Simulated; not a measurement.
# SeCs2Cl5, PBE: a self-consistent calculation at fixed positions

Program: an electronic-structure code (development build), plane waves with its own PAW datasets. The cell is a crystal's, with a point defect. It was generated, and needn't be a real material.

## Input

Lengths are in Å, energies in eV and positions fractional. Keys for the starting density, mixing and convergence are left out.

```yaml
crystal:
  lattice:
    - [-0.011788, 4.857708, 4.882804]
    - [4.977638, -0.015785, 4.886801]
    - [4.976267, 4.860334, -0.014414]
  atoms:
    - { symbol: Se, position: [0.992353, 0.985381, 0.999085] }
    - { symbol: Cs, position: [0.263039, 0.260094, 0.237547] }
    - { symbol: Cs, position: [0.761074, 0.757071, 0.746403] }
    - { symbol: Cl, position: [0.762276, 0.243425, 0.232793] }
    - { symbol: Cl, position: [0.230818, 0.786358, 0.233316] }
    - { symbol: Cl, position: [0.237493, 0.767497, 0.766288] }
    - { symbol: Cl, position: [0.746065, 0.230245, 0.77519] }
    - { symbol: Cl, position: [0.755832, 0.756017, 0.255805] }
kpoints:
  mp_grid: { grid: [3, 3, 3], shift: [0.5, 0.0, 0.5] }
magnetization:
  spin_polarized: false
scf:
  occupations: { method: gaussian, width: 0.0568 }
  lower_state_search: "off"
hamiltonian:
  pseudopotentials: { kind: paw }
  xc: pbe
total_charge: -1
basis:
  ecutwfc: 420
```

## Result

- Free energy: -22209.6098 eV per cell, -2776.2012 eV per atom (its zero depends on the PAW datasets)
- Energy extrapolated to zero smearing: -22209.6098 eV per cell
- Valence electrons: 70
- k-points at the start of the run: 14
- Spin: not polarised

Electrons near each atom are the smooth valence density's integral over a sphere (radii in Å: Se 1.40, Cs 1.40, Cl 1.28). The spheres may overlap, only waves up to 11 Å⁻¹ are summed, and the values aren't ionic charges.

| Atom | Electrons |
|---|---|
| Se 1 | 15.31 |
| Cs 2 | 6.74 |
| Cs 3 | 6.73 |
| Cl 4 | 6.26 |
| Cl 5 | 6.29 |
| Cl 6 | 6.30 |
| Cl 7 | 6.30 |
| Cl 8 | 6.37 |

Long-wave Fourier components of the smooth valence density, as its integral over the cell times exp(-iG·r), in electrons:

| h k l | d, Å | Re | Im |
|---|---|---|---|
| 0 1 0 | 5.681 | 17.0 | 6.97 |
| 0 0 1 | 5.679 | 16.9 | -5.89 |
| 1 0 0 | 5.675 | 15.6 | 6.66 |
| 1 1 1 | 5.657 | 15.6 | 7.78 |
| 0 1 1 | 4.983 | 7.70 | 0.42 |
| 1 1 0 | 4.892 | 18.2 | 3.42 |
| 1 0 1 | 4.867 | 7.84 | 0.16 |
| 1 0 -1 | 3.494 | 15.2 | 0.18 |
| 1 2 1 | 3.487 | 14.8 | 2.23 |
| 1 -1 0 | 3.486 | 7.32 | -2.00 |
| 1 1 2 | 3.477 | 7.01 | 1.43 |
| 0 1 -1 | 3.457 | 15.3 | -0.09 |
| 2 1 1 | 3.444 | 14.8 | 0.70 |
| 1 -1 -1 | 2.996 | 9.63 | 2.95 |

This state isn't known to be the ground state.
